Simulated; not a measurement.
# P4Tb4, PBE: a self-consistent calculation at fixed positions

Program: an electronic-structure code (development build), plane waves with its own PAW datasets. The cell is a known structure type with other elements put in, then strained and with its atoms displaced. It was generated, and needn't be a real material.

## Input

Lengths are in Å, energies in eV and positions fractional. Keys for the starting density, mixing and convergence are left out.

```yaml
crystal:
  lattice:
    - [1.990154, 3.444105, -0.000443]
    - [-1.98706, 3.442319, -0.000359]
    - [-0.000349, -0.001935, 16.62722]
  atoms:
    - { symbol: P, position: [0.337017, 0.327828, 0.158279] }
    - { symbol: P, position: [0.668586, 0.664099, 0.657829] }
    - { symbol: P, position: [0.333118, 0.326485, 0.344904] }
    - { symbol: P, position: [0.679148, 0.651374, 0.843569] }
    - { symbol: Tb, position: [0.327714, 0.342442, 0.603421] }
    - { symbol: Tb, position: [0.664104, 0.661944, 0.104938] }
    - { symbol: Tb, position: [0.322998, 0.334064, 0.897592] }
    - { symbol: Tb, position: [0.670823, 0.663029, 0.398795] }
kpoints:
  mp_grid: { grid: [5, 5, 1], shift: [0.0, 0.0, 0.5] }
magnetization:
  spin_polarized: false
scf:
  occupations: { method: fermi_dirac }
  lower_state_search: "off"
hamiltonian:
  pseudopotentials: { kind: paw }
  xc: pbe
basis:
  ecutwfc: 420
```

## Result

- Free energy: -42778.2481 eV per cell, -5347.2810 eV per atom (its zero depends on the PAW datasets)
- Energy extrapolated to zero smearing: -42776.7563 eV per cell
- Valence electrons: 96
- k-points at the start of the run: 13
- Spin: not polarised

Electrons near each atom are the smooth valence density's integral over a sphere (radii in Å: P 1.39, Tb 1.40). The spheres may overlap, only waves up to 11 Å⁻¹ are summed, and the values aren't ionic charges.

| Atom | Electrons |
|---|---|
| P 1 | 4.74 |
| P 2 | 4.73 |
| P 3 | 4.73 |
| P 4 | 4.74 |
| Tb 5 | 17.14 |
| Tb 6 | 17.15 |
| Tb 7 | 17.15 |
| Tb 8 | 17.14 |

Long-wave Fourier components of the smooth valence density, as its integral over the cell times exp(-iG·r), in electrons:

| h k l | d, Å | Re | Im |
|---|---|---|---|
| 0 0 1 | 16.627 | -0.24 | -0.01 |
| 0 0 2 | 8.314 | 12.0 | -0.18 |
| 0 0 3 | 5.542 | -0.79 | -0.01 |
| 0 0 4 | 4.157 | -57.6 | 1.71 |
| 1 0 0 | 3.445 | -28.8 | -0.42 |
| 1 1 0 | 3.443 | -30.2 | -0.61 |
| 0 1 0 | 3.443 | -31.5 | -0.18 |
| 1 0 -1 | 3.374 | -20.0 | -1.25 |
| 1 0 1 | 3.374 | 20.0 | 0.39 |
| 1 1 -1 | 3.372 | 19.6 | -0.09 |
| 1 1 1 | 3.372 | -19.9 | -0.89 |
| 0 1 -1 | 3.371 | -18.9 | -0.13 |
| 0 1 1 | 3.371 | 19.6 | -0.90 |
| 0 0 5 | 3.325 | 0.23 | 0.13 |

This state isn't known to be the ground state.
